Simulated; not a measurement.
# K2ReO6Mn, r2SCAN: a self-consistent calculation at fixed positions

Program: an electronic-structure code (development build), plane waves with its own PAW datasets. The cell is a known structure type with other elements put in, at an estimated volume. It was generated, and needn't be a real material.

## Input

Lengths are in Å, energies in eV and positions fractional. Keys for the starting density, mixing and convergence are left out.

```yaml
crystal:
  lattice:
    - [0.0, 4.0231374, 4.0231374]
    - [4.0231374, 0.0, 4.0231374]
    - [4.0231374, 4.0231374, 0.0]
  atoms:
    - { symbol: K, position: [0.25, 0.25, 0.25] }
    - { symbol: K, position: [0.75, 0.75, 0.75] }
    - { symbol: Re, position: [0.0, 0.0, 0.0] }
    - { symbol: O, position: [0.7575, 0.2425, 0.2425] }
    - { symbol: O, position: [0.2425, 0.7575, 0.2425] }
    - { symbol: O, position: [0.2425, 0.7575, 0.7575] }
    - { symbol: O, position: [0.7575, 0.2425, 0.7575] }
    - { symbol: O, position: [0.2425, 0.2425, 0.7575] }
    - { symbol: O, position: [0.7575, 0.7575, 0.2425] }
    - { symbol: Mn, position: [0.5, 0.5, 0.5] }
kpoints:
  mp_grid: { grid: [4, 4, 4], shift: [0.0, 0.0, 0.0] }
magnetization:
  spin_polarized: false
scf:
  occupations: { method: fermi_dirac }
  lower_state_search: "off"
hamiltonian:
  pseudopotentials: { kind: paw }
  xc: r2scan
basis:
  ecutwfc: 500
```

## Result

- Free energy: -21282.3176 eV per cell, -2128.2318 eV per atom (its zero depends on the PAW datasets)
- Energy extrapolated to zero smearing: -21282.2024 eV per cell
- Valence electrons: 84
- k-points at the start of the run: 8
- Spin: not polarised

Electrons near each atom are the smooth valence density's integral over a sphere (radii in Å: K 1.40, Re 1.40, O 0.95, Mn 1.40). The spheres may overlap, only waves up to 11 Å⁻¹ are summed, and the values aren't ionic charges.

| Atom | Electrons |
|---|---|
| K 1 | 7.90 |
| K 2 | 7.90 |
| Re 3 | 14.21 |
| O 4 | 5.66 |
| O 5 | 5.66 |
| O 6 | 5.66 |
| O 7 | 5.66 |
| O 8 | 5.66 |
| O 9 | 5.66 |
| Mn 10 | 14.45 |

Long-wave Fourier components of the smooth valence density, as its integral over the cell times exp(-iG·r), in electrons:

| h k l | d, Å | Re | Im |
|---|---|---|---|
| 0 0 1 | 4.646 | 0.14 | 0.00 |
| 0 1 0 | 4.646 | 0.14 | 0.00 |
| 1 0 0 | 4.646 | 0.14 | 0.00 |
| 1 1 1 | 4.646 | 0.14 | 0.00 |
| 0 1 1 | 4.023 | 19.6 | 0.00 |
| 1 0 1 | 4.023 | 19.6 | 0.00 |
| 1 1 0 | 4.023 | 19.6 | 0.00 |
| 1 2 1 | 2.845 | 18.3 | 0.00 |
| 2 1 1 | 2.845 | 18.3 | 0.00 |
| 0 1 -1 | 2.845 | 18.3 | 0.00 |
| 1 0 -1 | 2.845 | 18.3 | 0.00 |
| 1 1 2 | 2.845 | 18.3 | 0.00 |
| 1 -1 0 | 2.845 | 18.3 | 0.00 |
| 0 1 2 | 2.426 | -3.07 | 0.00 |

This state isn't known to be the ground state.
